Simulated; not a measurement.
# Sn4Y2Be4, a composed functional: a self-consistent calculation at fixed positions

Program: an electronic-structure code (development build), plane waves with its own PAW datasets. The cell is a known structure type with other elements put in, then strained and with its atoms displaced. It was generated, and needn't be a real material.

## Input

Lengths are in Å, energies in eV and positions fractional. Keys for the starting density, mixing and convergence are left out.

```yaml
crystal:
  lattice:
    - [4.318047, 0.0352, -0.00031]
    - [0.0352, 4.114041, -0.02806]
    - [-0.000766, -0.069242, 10.715951]
  atoms:
    - { symbol: Sn, position: [0.261354, 0.235251, 0.366729] }
    - { symbol: Sn, position: [0.73852, 0.746826, 0.633206] }
    - { symbol: "Y", position: [0.257706, 0.251289, 0.747059] }
    - { symbol: "Y", position: [0.749854, 0.769558, 0.255647] }
    - { symbol: Be, position: [0.264333, 0.249235, 0.10795] }
    - { symbol: Be, position: [0.727159, 0.737691, 0.889397] }
    - { symbol: Sn, position: [0.754512, 0.240138, 0.997779] }
    - { symbol: Sn, position: [0.23307, 0.741356, 0.005053] }
    - { symbol: Be, position: [0.772068, 0.248199, 0.502674] }
    - { symbol: Be, position: [0.264134, 0.725124, 0.496393] }
kpoints:
  mp_grid: { grid: [4, 5, 2], shift: [0.5, 0.0, 0.5] }
magnetization:
  spin_polarized: false
scf:
  occupations: { method: fermi_dirac, width: 0.1177 }
  lower_state_search: "off"
hamiltonian:
  pseudopotentials: { kind: paw }
  xc: { exchange: { rpbe: 0.32, rpw86: 0.68 }, correlation: pbe }
basis:
  ecutwfc: 420
```

## Result

- Free energy: -32371.8463 eV per cell, -3237.1846 eV per atom (its zero depends on the PAW datasets)
- Energy extrapolated to zero smearing: -32371.7532 eV per cell
- Valence electrons: 86
- k-points at the start of the run: 20
- Spin: not polarised

Electrons near each atom are the smooth valence density's integral over a sphere (radii in Å: Sn 1.40, Y 1.40, Be 1.31). The spheres may overlap, only waves up to 11 Å⁻¹ are summed, and the values aren't ionic charges.

| Atom | Electrons |
|---|---|
| Sn 1 | 12.49 |
| Sn 2 | 12.48 |
| Y 3 | 8.82 |
| Y 4 | 8.83 |
| Be 5 | 2.14 |
| Be 6 | 2.09 |
| Sn 7 | 12.61 |
| Sn 8 | 12.61 |
| Be 9 | 1.75 |
| Be 10 | 1.76 |

Long-wave Fourier components of the smooth valence density, as its integral over the cell times exp(-iG·r), in electrons:

| h k l | d, Å | Re | Im |
|---|---|---|---|
| 0 0 1 | 10.715 | 7.39 | -0.22 |
| 0 0 2 | 5.358 | 7.26 | -0.10 |
| 1 0 0 | 4.318 | -0.70 | 0.05 |
| 0 1 0 | 4.113 | 1.41 | -0.03 |
| 1 0 1 | 4.005 | -0.96 | -0.48 |
| 1 0 -1 | 4.005 | 5.12 | 0.32 |
| 0 1 -1 | 3.857 | 1.83 | 1.60 |
| 0 1 1 | 3.823 | -2.55 | -1.88 |
| 0 0 3 | 3.572 | 32.4 | -0.55 |
| 1 0 2 | 3.362 | 16.5 | -0.06 |
| 1 0 -2 | 3.362 | -13.2 | 0.13 |
| 0 1 -2 | 3.284 | -16.9 | -1.01 |
| 0 1 2 | 3.242 | 15.2 | 1.02 |
| 1 1 0 | 3.003 | -10.4 | 1.49 |

This state isn't known to be the ground state.
